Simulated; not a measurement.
# Ba3Bi3Na3, a composed functional: a self-consistent calculation at fixed positions

Program: an electronic-structure code (development build), plane waves with its own PAW datasets. The cell is a slab in vacuum. It was generated, and needn't be a real material.

## Input

Lengths are in Å, energies in eV and positions fractional. Keys for the starting density, mixing and convergence are left out.

```yaml
crystal:
  lattice:
    - [4.826794, 0.0, 0.0]
    - [0.066719, 8.336706, 0.0]
    - [0.0, 0.0, 20.08258]
  atoms:
    - { symbol: Ba, position: [0.973686, 0.722107, 0.245121] }
    - { symbol: Ba, position: [0.022545, 0.643222, 0.049965] }
    - { symbol: Ba, position: [0.988414, 0.231967, 0.200808] }
    - { symbol: Bi, position: [0.959881, 0.025892, 0.043853] }
    - { symbol: Na, position: [0.533571, 0.316973, 0.052978] }
    - { symbol: Na, position: [0.43066, 0.447535, 0.321123] }
    - { symbol: Na, position: [0.456203, 0.878893, 0.126104] }
    - { symbol: Bi, position: [0.481007, 0.032148, 0.289263] }
    - { symbol: Bi, position: [0.476147, 0.541373, 0.166498] }
kpoints:
  mp_grid: { grid: [4, 2, 1], shift: [0.0, 0.0, 0.0] }
magnetization:
  spin_polarized: false
scf:
  occupations: { method: fermi_dirac }
  lower_state_search: "off"
hamiltonian:
  pseudopotentials: { kind: paw }
  xc:
    exchange: { pbe: { weight: 1.0, kappa: 0.486, mu: 0.242 } }
    correlation: pbe
basis:
  ecutwfc: 420
```

## Result

- Free energy: -59571.8888 eV per cell, -6619.0988 eV per atom (its zero depends on the PAW datasets)
- Energy extrapolated to zero smearing: -59571.8097 eV per cell
- Valence electrons: 102
- k-points at the start of the run: 6
- Spin: not polarised

Electrons near each atom are the smooth valence density's integral over a sphere (radii in Å: Ba 1.40, Bi 1.40, Na 1.40). The spheres may overlap, only waves up to 11 Å⁻¹ are summed, and the values aren't ionic charges.

| Atom | Electrons |
|---|---|
| Ba 1 | 7.41 |
| Ba 2 | 7.41 |
| Ba 3 | 7.39 |
| Bi 4 | 12.91 |
| Na 5 | 8.31 |
| Na 6 | 8.24 |
| Na 7 | 8.40 |
| Bi 8 | 12.88 |
| Bi 9 | 13.11 |

Long-wave Fourier components of the smooth valence density, as the integral over the cell of the density times exp(-iG·r), in electrons:

| h k l | d, Å | Re | Im |
|---|---|---|---|
| 0 0 1 | 20.083 | 41.3 | -70.4 |
| 0 0 2 | 10.041 | -15.2 | -31.2 |
| 0 1 0 | 8.337 | 3.24 | 0.33 |
| 0 1 1 | 7.700 | 4.23 | 2.86 |
| 0 1 -1 | 7.700 | 1.78 | 1.38 |
| 0 0 3 | 6.694 | 8.56 | -4.75 |
| 0 1 2 | 6.414 | 10.9 | 0.95 |
| 0 1 -2 | 6.414 | -0.69 | -4.93 |
| 0 1 3 | 5.220 | 12.2 | -8.91 |
| 0 1 -3 | 5.220 | 11.4 | -8.37 |
| 0 0 4 | 5.021 | 8.67 | -24.4 |
| 1 0 0 | 4.827 | -15.3 | -3.33 |
| 1 0 1 | 4.693 | 1.45 | 21.1 |
| 1 0 -1 | 4.693 | 10.9 | -15.1 |

This state isn't known to be the ground state.
